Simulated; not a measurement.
# FY, PBEsol with spin-orbit coupling: a self-consistent calculation at fixed positions

Program: an electronic-structure code (development build), plane waves with its own PAW datasets. The cell is a crystal's, with a point defect. It was generated, and needn't be a real material.

## Input

Lengths are in Å, energies in eV and positions fractional. Keys for the starting density, mixing and convergence are left out.

```yaml
crystal:
  lattice:
    - [3.362809, 0.048875, -0.00275]
    - [0.048875, 3.481328, -0.042064]
    - [-0.00275, -0.042064, 3.456615]
  atoms:
    - { symbol: F, position: [0.997009, 0.951681, 0.999564] }
    - { symbol: "Y", position: [0.469614, 0.544267, 0.530487] }
kpoints:
  mp_grid: { grid: [5, 5, 5], shift: [0.0, 0.5, 0.0] }
magnetization:
  noncollinear: true
  spin_orbit: true
scf:
  occupations: { method: fermi_dirac }
hamiltonian:
  pseudopotentials: { kind: paw_fr }
  xc: pbesol
basis:
  ecutwfc: 420
```

## Result

- Free energy: -4596.3524 eV per cell, -2298.1762 eV per atom (its zero depends on the PAW datasets)
- Energy extrapolated to zero smearing: -4596.3045 eV per cell
- Valence electrons: 18
- k-points at the start of the run: 63
- Spin: spinor wavefunctions, with every site's spin moment under 0.01 μB

Electrons near each atom are the smooth valence density's integral over a sphere (radii in Å: F 0.96, Y 1.40). The spheres may overlap, only waves up to 11 Å⁻¹ are summed, and the values aren't ionic charges.

| Atom | Electrons |
|---|---|
| F 1 | 6.60 |
| Y 2 | 8.86 |

Long-wave Fourier components of the smooth valence density, as its integral over the cell times exp(-iG·r), in electrons:

| h k l | d, Å | Re | Im |
|---|---|---|---|
| 0 1 0 | 3.479 | -0.28 | 3.42 |
| 0 0 1 | 3.456 | -0.18 | 1.18 |
| 1 0 0 | 3.362 | -0.06 | -1.02 |
| 0 1 -1 | 2.482 | 8.69 | 1.08 |
| 1 1 0 | 2.453 | 8.53 | 1.16 |
| 0 1 1 | 2.423 | 8.04 | -0.36 |
| 1 0 -1 | 2.411 | 8.39 | 1.55 |
| 1 0 1 | 2.408 | 8.67 | 0.10 |
| 1 -1 0 | 2.384 | 7.92 | 0.43 |
| 1 1 -1 | 2.017 | 0.95 | 0.95 |
| 1 1 1 | 1.984 | 1.06 | 2.00 |
| 1 -1 1 | 1.977 | 1.11 | -1.82 |
| 1 -1 -1 | 1.948 | 1.56 | -2.69 |
| 0 2 0 | 1.740 | 4.55 | 0.74 |

A later search on this cell and these settings reached a state 7.3 meV per atom lower, so the state above isn't the ground state.
